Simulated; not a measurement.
# O5Rb2Na4B2, PBE: a self-consistent calculation at fixed positions

Program: an electronic-structure code (development build), plane waves with its own PAW datasets. The cell is a crystal's, with a point defect. It was generated, and needn't be a real material.

## Input

Lengths are in Å, energies in eV and positions fractional. Keys for the starting density, mixing and convergence are left out.

```yaml
crystal:
  lattice:
    - [6.171016, -0.005964, 0.005917]
    - [-0.005524, 5.680982, 0.012062]
    - [0.005354, 0.011784, 5.587297]
  atoms:
    - { symbol: O, position: [0.249075, 0.933247, 0.672581] }
    - { symbol: O, position: [0.261864, 0.531816, 0.667095] }
    - { symbol: O, position: [0.762516, 0.043447, 0.348363] }
    - { symbol: O, position: [0.743841, 0.459324, 0.333927] }
    - { symbol: Rb, position: [0.757256, 0.74467, 0.905892] }
    - { symbol: Rb, position: [0.264044, 0.252464, 0.118384] }
    - { symbol: O, position: [0.248315, 0.737398, 0.036377] }
    - { symbol: Na, position: [0.485621, 0.757914, 0.363206] }
    - { symbol: Na, position: [0.026157, 0.729918, 0.354178] }
    - { symbol: Na, position: [0.96862, 0.263012, 0.663823] }
    - { symbol: Na, position: [0.512942, 0.250336, 0.641919] }
    - { symbol: B, position: [0.247321, 0.752406, 0.791398] }
    - { symbol: B, position: [0.762667, 0.257491, 0.196719] }
kpoints:
  mp_grid: { grid: [3, 3, 3], shift: [0.5, 0.5, 0.0] }
magnetization:
  spin_polarized: false
scf:
  occupations: { method: fermi_dirac }
  lower_state_search: "off"
hamiltonian:
  pseudopotentials: { kind: paw }
  xc: pbe
basis:
  ecutwfc: 420
```

## Result

- Free energy: -15637.2487 eV per cell, -1202.8653 eV per atom (its zero depends on the PAW datasets)
- Energy extrapolated to zero smearing: -15637.2487 eV per cell
- Valence electrons: 90
- k-points at the start of the run: 14
- Spin: not polarised

Electrons near each atom are the smooth valence density's integral over a sphere (radii in Å: O 0.95, Rb 1.40, Na 1.40, B 1.15). The spheres may overlap, only waves up to 11 Å⁻¹ are summed, and the values aren't ionic charges.

| Atom | Electrons |
|---|---|
| O 1 | 6.00 |
| O 2 | 5.80 |
| O 3 | 5.73 |
| O 4 | 5.81 |
| Rb 5 | 7.49 |
| Rb 6 | 7.50 |
| O 7 | 5.86 |
| Na 8 | 8.42 |
| Na 9 | 8.45 |
| Na 10 | 8.34 |
| Na 11 | 8.40 |
| B 12 | 5.99 |
| B 13 | 3.94 |

Long-wave Fourier components of the smooth valence density, as its integral over the cell times exp(-iG·r), in electrons:

| h k l | d, Å | Re | Im |
|---|---|---|---|
| 1 0 0 | 6.171 | -0.36 | -5.49 |
| 0 1 0 | 5.681 | -2.58 | 5.92 |
| 0 0 1 | 5.587 | -13.0 | -1.06 |
| 1 -1 0 | 4.184 | -8.44 | -0.02 |
| 1 1 0 | 4.176 | 6.78 | 1.16 |
| 1 0 1 | 4.146 | 11.5 | -4.73 |
| 1 0 -1 | 4.138 | -8.94 | -5.02 |
| 0 1 1 | 3.992 | 9.43 | 4.48 |
| 0 1 -1 | 3.975 | -9.53 | 4.29 |
| 1 1 1 | 3.352 | -5.50 | 0.21 |
| 1 -1 -1 | 3.352 | 7.84 | -0.64 |
| 1 -1 1 | 3.346 | 6.35 | -0.30 |
| 1 1 -1 | 3.338 | -6.61 | -0.87 |
| 2 0 0 | 3.086 | -8.65 | 2.79 |

This state isn't known to be the ground state.
